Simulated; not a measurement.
# CuSbSr2O6, PBE +U: a self-consistent calculation at fixed positions

Program: an electronic-structure code (development build), plane waves with its own PAW datasets. The cell is a known structure type with other elements put in, at an estimated volume. It was generated, and needn't be a real material.

## Input

Lengths are in Å, energies in eV and positions fractional. Keys for the starting density, mixing and convergence are left out.

```yaml
crystal:
  lattice:
    - [0.0, 3.91620087, 3.91620087]
    - [3.91620087, 0.0, 3.91620087]
    - [3.91620087, 3.91620087, 0.0]
  atoms:
    - { symbol: Cu, position: [0.0, 0.0, 0.0], spin: 2.0 }
    - { symbol: Sb, position: [0.5, 0.5, 0.5] }
    - { symbol: Sr, position: [0.25, 0.25, 0.25] }
    - { symbol: Sr, position: [0.75, 0.75, 0.75] }
    - { symbol: O, position: [0.752796021, 0.247203979, 0.247203979] }
    - { symbol: O, position: [0.247203979, 0.752796021, 0.752796021] }
    - { symbol: O, position: [0.247203979, 0.752796021, 0.247203979] }
    - { symbol: O, position: [0.752796021, 0.247203979, 0.752796021] }
    - { symbol: O, position: [0.247203979, 0.247203979, 0.752796021] }
    - { symbol: O, position: [0.752796021, 0.752796021, 0.247203979] }
kpoints:
  mp_grid: { grid: [4, 4, 4], shift: [0.0, 0.0, 0.0] }
magnetization:
  spin_polarized: true
scf:
  occupations: { method: fermi_dirac, width: 0.0938 }
hamiltonian:
  pseudopotentials: { kind: paw }
  xc: pbe
  hubbard:
    projectors: all-electron-ortho-atomic
    sites: [{ species: Cu, l: d, u_eff: 5.75 }]
basis:
  ecutwfc: 420
```

## Result

- Free energy: -23603.5242 eV per cell, -2360.3524 eV per atom (its zero depends on the PAW datasets)
- Energy extrapolated to zero smearing: -23603.4725 eV per cell
- Valence electrons: 90
- k-points at the start of the run: 8
- Spin: collinear
- Total spin moment of the cell: about 1.4 μB

Electrons near each atom are the smooth valence density's integral over a sphere (radii in Å: Cu 1.40, Sb 1.40, Sr 1.40, O 0.95). The spheres may overlap, only waves up to 11 Å⁻¹ are summed, and the values aren't ionic charges. The spin moments are the program's own, from other spheres that don't overlap.

| Atom | Electrons | Spin moment, μB |
|---|---|---|
| Cu 1 | 19.61 | 0.73 |
| Sb 2 | 14.05 | 0.01 |
| Sr 3 | 8.05 | 0.00 |
| Sr 4 | 8.05 | 0.00 |
| O 5 | 5.72 | 0.10 |
| O 6 | 5.72 | 0.10 |
| O 7 | 5.72 | 0.10 |
| O 8 | 5.72 | 0.10 |
| O 9 | 5.72 | 0.10 |
| O 10 | 5.72 | 0.10 |

Eigenvalues of the Hubbard occupation matrices (spin up; spin down):

- Cu 1 3d: 0.96 0.96 1.00 1.00 1.00; 0.63 0.63 1.00 1.00 1.00

Long-wave Fourier components of the smooth valence density, as its integral over the cell times exp(-iG·r), in electrons:

| h k l | d, Å | Re | Im |
|---|---|---|---|
| 1 1 1 | 4.522 | 5.79 | 0.00 |
| 0 0 1 | 4.522 | 5.79 | 0.00 |
| 0 1 0 | 4.522 | 5.79 | 0.00 |
| 1 0 0 | 4.522 | 5.79 | 0.00 |
| 0 1 1 | 3.916 | 24.4 | 0.00 |
| 1 0 1 | 3.916 | 24.4 | 0.00 |
| 1 1 0 | 3.916 | 24.4 | 0.00 |
| 1 2 1 | 2.769 | 21.8 | 0.00 |
| 2 1 1 | 2.769 | 21.8 | 0.00 |
| 1 1 2 | 2.769 | 21.8 | 0.00 |
| 1 -1 0 | 2.769 | 21.8 | 0.00 |
| 0 1 -1 | 2.769 | 21.8 | 0.00 |
| 1 0 -1 | 2.769 | 21.8 | 0.00 |
| 0 2 1 | 2.362 | 5.49 | 0.00 |

This state isn't known to be the ground state.
